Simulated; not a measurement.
# TmPb3, RPBE: a self-consistent calculation at fixed positions

Program: an electronic-structure code (development build), plane waves with its own PAW datasets. The cell is strained, with displaced atoms. It was generated, and needn't be a real material.

## Input

Lengths are in Å, energies in eV and positions fractional. Keys for the starting density, mixing and convergence are left out.

```yaml
crystal:
  lattice:
    - [4.830782, -0.021556, 0.030894]
    - [-0.021556, 4.78982, 0.00888]
    - [0.030894, 0.00888, 4.635068]
  atoms:
    - { symbol: Tm, position: [0.047649, 0.043627, 0.001257] }
    - { symbol: Pb, position: [0.954359, 0.468288, 0.621471] }
    - { symbol: Pb, position: [0.553854, 0.968917, 0.473463] }
    - { symbol: Pb, position: [0.467122, 0.548813, 0.027003] }
kpoints:
  mp_grid: { grid: [4, 4, 4], shift: [0.5, 0.0, 0.0] }
magnetization:
  spin_polarized: false
scf:
  occupations: { method: fermi_dirac }
  lower_state_search: "off"
hamiltonian:
  pseudopotentials: { kind: paw }
  xc: rpbe
basis:
  ecutwfc: 420
```

## Result

- Free energy: -48688.0517 eV per cell, -12172.0129 eV per atom (its zero depends on the PAW datasets)
- Energy extrapolated to zero smearing: -48687.8825 eV per cell
- Valence electrons: 65
- k-points at the start of the run: 32
- Spin: not polarised

Electrons near each atom are the smooth valence density's integral over a sphere (radii in Å: Tm 1.40, Pb 1.40). The spheres may overlap, only waves up to 11 Å⁻¹ are summed, and the values aren't ionic charges.

| Atom | Electrons |
|---|---|
| Tm 1 | 20.99 |
| Pb 2 | 12.18 |
| Pb 3 | 12.13 |
| Pb 4 | 12.18 |

Long-wave Fourier components of the smooth valence density, as its integral over the cell times exp(-iG·r), in electrons:

| h k l | d, Å | Re | Im |
|---|---|---|---|
| 1 0 0 | 4.830 | 8.18 | -1.35 |
| 0 1 0 | 4.790 | 8.43 | -2.08 |
| 0 0 1 | 4.635 | 11.5 | 3.61 |
| 1 -1 0 | 3.417 | 8.50 | 7.31 |
| 1 1 0 | 3.386 | 6.70 | -12.7 |
| 1 0 1 | 3.366 | 8.43 | -2.94 |
| 0 1 1 | 3.337 | 7.91 | -8.21 |
| 0 1 -1 | 3.324 | 4.26 | 3.24 |
| 1 0 -1 | 3.323 | 11.3 | -19.0 |
| 1 -1 1 | 2.759 | 33.0 | -4.89 |
| 1 1 1 | 2.750 | 32.4 | -11.8 |
| 1 -1 -1 | 2.742 | 29.8 | 4.73 |
| 1 1 -1 | 2.719 | 27.7 | -3.24 |
| 2 0 0 | 2.415 | 25.9 | -5.88 |

This state isn't known to be the ground state.
